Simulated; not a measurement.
# WC, r2SCAN: a self-consistent calculation at fixed positions

Program: an electronic-structure code (development build), plane waves with its own PAW datasets. The cell matches entry 2102268 of the Crystallography Open Database, at 1.023 times its volume per atom.

## Input

Lengths are in Å, energies in eV and positions fractional. Keys for the starting density, mixing and convergence are left out.

```yaml
crystal:
  lattice:
    - [2.9215704, 0.0, 0.0]
    - [-1.4607852, 2.53015675, 0.0]
    - [0.0, 0.0, 2.85314884]
  atoms:
    - { symbol: W, position: [0.0, 0.0, 0.0] }
    - { symbol: C, position: [0.66667, 0.33333, 0.5] }
kpoints:
  mp_grid: { grid: [7, 7, 6], shift: [0.0, 0.0, 0.5] }
magnetization:
  spin_polarized: false
scf:
  occupations: { method: fermi_dirac, width: 0.0357 }
  lower_state_search: "off"
hamiltonian:
  pseudopotentials: { kind: paw }
  xc: r2scan
basis:
  ecutwfc: 500
```

## Result

- Free energy: -10649.3231 eV per cell, -5324.6616 eV per atom (its zero depends on the PAW datasets)
- Energy extrapolated to zero smearing: -10649.3225 eV per cell
- Valence electrons: 18
- k-points at the start of the run: 24
- Spin: not polarised

Electrons near each atom are the smooth valence density's integral over a sphere (radii in Å: W 1.40, C 1.06). The spheres may overlap, only waves up to 11 Å⁻¹ are summed, and the values aren't ionic charges.

| Atom | Electrons |
|---|---|
| W 1 | 12.91 |
| C 2 | 4.08 |

Long-wave Fourier components of the smooth valence density, as its integral over the cell times exp(-iG·r), in electrons:

| h k l | d, Å | Re | Im |
|---|---|---|---|
| 0 0 1 | 2.853 | 4.65 | 0.00 |
| 0 1 0 | 2.530 | 4.89 | -1.63 |
| 1 0 0 | 2.530 | 4.89 | 1.63 |
| 1 -1 0 | 2.530 | 4.89 | -1.63 |
| 0 1 1 | 1.893 | 3.96 | 0.94 |
| 0 1 -1 | 1.893 | 3.96 | 0.94 |
| 1 0 1 | 1.893 | 3.96 | -0.94 |
| 1 0 -1 | 1.893 | 3.96 | -0.94 |
| 1 -1 1 | 1.893 | 3.96 | 0.94 |
| 1 -1 -1 | 1.893 | 3.96 | 0.94 |
| 1 1 0 | 1.461 | 2.09 | 0.00 |
| 1 -2 0 | 1.461 | 2.09 | 0.00 |
| 2 -1 0 | 1.461 | 2.09 | 0.00 |
| 0 0 2 | 1.427 | 1.90 | 0.00 |

This state isn't known to be the ground state.
